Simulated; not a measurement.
# In2F6, r2SCAN: a self-consistent calculation at fixed positions

Program: an electronic-structure code (development build), plane waves with its own PAW datasets. The cell is strained, with displaced atoms. It was generated, and needn't be a real material.

## Input

Lengths are in Å, energies in eV and positions fractional. Keys for the starting density, mixing and convergence are left out.

```yaml
crystal:
  lattice:
    - [5.465163, 0.098157, -0.180046]
    - [-2.647575, 4.77458, 0.042724]
    - [-2.863732, 1.510428, 4.870928]
  atoms:
    - { symbol: In, position: [0.970157, 0.95081, 0.945915] }
    - { symbol: In, position: [0.546302, 0.523712, 0.515232] }
    - { symbol: F, position: [0.859556, 0.706509, 0.772459] }
    - { symbol: F, position: [0.292149, 0.392745, 0.726315] }
    - { symbol: F, position: [0.65133, 0.143483, 0.776602] }
    - { symbol: F, position: [0.116445, 0.279034, 0.255945] }
    - { symbol: F, position: [0.734795, 0.670192, 0.206985] }
    - { symbol: F, position: [0.374664, 0.866541, 0.238747] }
kpoints:
  mp_grid: { grid: [4, 4, 4], shift: [0.0, 0.0, 0.5] }
magnetization:
  spin_polarized: false
scf:
  occupations: { method: fermi_dirac }
  lower_state_search: "off"
hamiltonian:
  pseudopotentials: { kind: paw }
  xc: r2scan
basis:
  ecutwfc: 500
```

## Result

- Free energy: -16083.8619 eV per cell, -2010.4827 eV per atom (its zero depends on the PAW datasets)
- Energy extrapolated to zero smearing: -16083.8619 eV per cell
- Valence electrons: 68
- k-points at the start of the run: 32
- Spin: not polarised

Electrons near each atom are the smooth valence density's integral over a sphere (radii in Å: In 1.40, F 0.96). The spheres may overlap, only waves up to 11 Å⁻¹ are summed, and the values aren't ionic charges.

| Atom | Electrons |
|---|---|
| In 1 | 11.92 |
| In 2 | 11.92 |
| F 3 | 6.99 |
| F 4 | 6.74 |
| F 5 | 6.77 |
| F 6 | 6.67 |
| F 7 | 6.74 |
| F 8 | 6.76 |

Long-wave Fourier components of the smooth valence density, as its integral over the cell times exp(-iG·r), in electrons:

| h k l | d, Å | Re | Im |
|---|---|---|---|
| 0 0 1 | 4.788 | 2.45 | 4.02 |
| 0 1 0 | 4.595 | -3.17 | 5.43 |
| 1 -1 -1 | 4.512 | -5.83 | -5.63 |
| 1 0 0 | 4.479 | -1.50 | 5.87 |
| 1 0 -1 | 4.132 | 23.9 | 1.87 |
| 0 1 1 | 3.970 | 22.9 | 3.05 |
| 1 -1 0 | 3.837 | 22.5 | -0.19 |
| 1 -1 -2 | 2.916 | 7.89 | -3.23 |
| 0 1 -1 | 2.905 | 9.48 | 4.12 |
| 1 1 0 | 2.812 | -1.17 | 0.97 |
| 1 0 1 | 2.791 | 6.75 | 3.45 |
| 1 -2 -1 | 2.728 | 2.03 | -4.34 |
| 2 -1 -1 | 2.727 | -4.71 | -2.09 |
| 1 0 -2 | 2.544 | 1.86 | -4.24 |

This state isn't known to be the ground state.
